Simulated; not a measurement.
# P4V2, r2SCAN: a self-consistent calculation at fixed positions

Program: an electronic-structure code (development build), plane waves with its own PAW datasets. The cell is a known structure type with other elements put in, at an estimated volume. It was generated, and needn't be a real material.

## Input

Lengths are in Å, energies in eV and positions fractional. Keys for the starting density, mixing and convergence are left out.

```yaml
crystal:
  lattice:
    - [0.0, 3.150478, 0.0]
    - [4.226494, -1.575239, 0.0]
    - [-0.585404, 1.575239, -6.470603]
  atoms:
    - { symbol: P, position: [0.138, 0.2519, 0.9759] }
    - { symbol: P, position: [0.862, 0.7481, 0.0241] }
    - { symbol: P, position: [0.5988, 0.8008, 0.6032] }
    - { symbol: P, position: [0.4012, 0.1992, 0.3968] }
    - { symbol: V, position: [0.8418, 0.3901, 0.7065] }
    - { symbol: V, position: [0.1582, 0.6099, 0.2935] }
kpoints:
  mp_grid: { grid: [6, 4, 3], shift: [0.5, 0.0, 0.0] }
magnetization:
  spin_polarized: false
scf:
  occupations: { method: gaussian, width: 0.0827 }
  lower_state_search: "off"
hamiltonian:
  pseudopotentials: { kind: paw }
  xc: r2scan
basis:
  ecutwfc: 500
```

## Result

- Free energy: -8874.4528 eV per cell, -1479.0755 eV per atom (its zero depends on the PAW datasets)
- Energy extrapolated to zero smearing: -8874.4511 eV per cell
- Valence electrons: 46
- k-points at the start of the run: 36
- Spin: not polarised

Electrons near each atom are the smooth valence density's integral over a sphere (radii in Å: P 1.39, V 1.40). The spheres may overlap, only waves up to 11 Å⁻¹ are summed, and the values aren't ionic charges.

| Atom | Electrons |
|---|---|
| P 1 | 4.85 |
| P 2 | 4.85 |
| P 3 | 4.66 |
| P 4 | 4.66 |
| V 5 | 12.50 |
| V 6 | 12.50 |

Long-wave Fourier components of the smooth valence density, as its integral over the cell times exp(-iG·r), in electrons:

| h k l | d, Å | Re | Im |
|---|---|---|---|
| 0 0 1 | 6.471 | -4.75 | 0.00 |
| 0 1 0 | 4.209 | -13.9 | 0.00 |
| 0 1 -1 | 3.683 | -6.91 | 0.00 |
| 0 1 1 | 3.392 | 11.9 | 0.00 |
| 0 0 2 | 3.235 | -10.1 | 0.00 |
| 1 0 0 | 2.897 | 8.31 | 0.00 |
| 1 -1 1 | 2.897 | 8.31 | 0.00 |
| 1 0 1 | 2.857 | -12.0 | 0.00 |
| 1 -1 0 | 2.857 | -12.0 | 0.00 |
| 0 1 -2 | 2.685 | 12.0 | 0.00 |
| 1 0 -1 | 2.472 | 12.5 | 0.00 |
| 1 -1 2 | 2.472 | 12.5 | 0.00 |
| 0 1 2 | 2.460 | 7.24 | 0.00 |
| 1 0 2 | 2.400 | 1.69 | 0.00 |

This state isn't known to be the ground state.
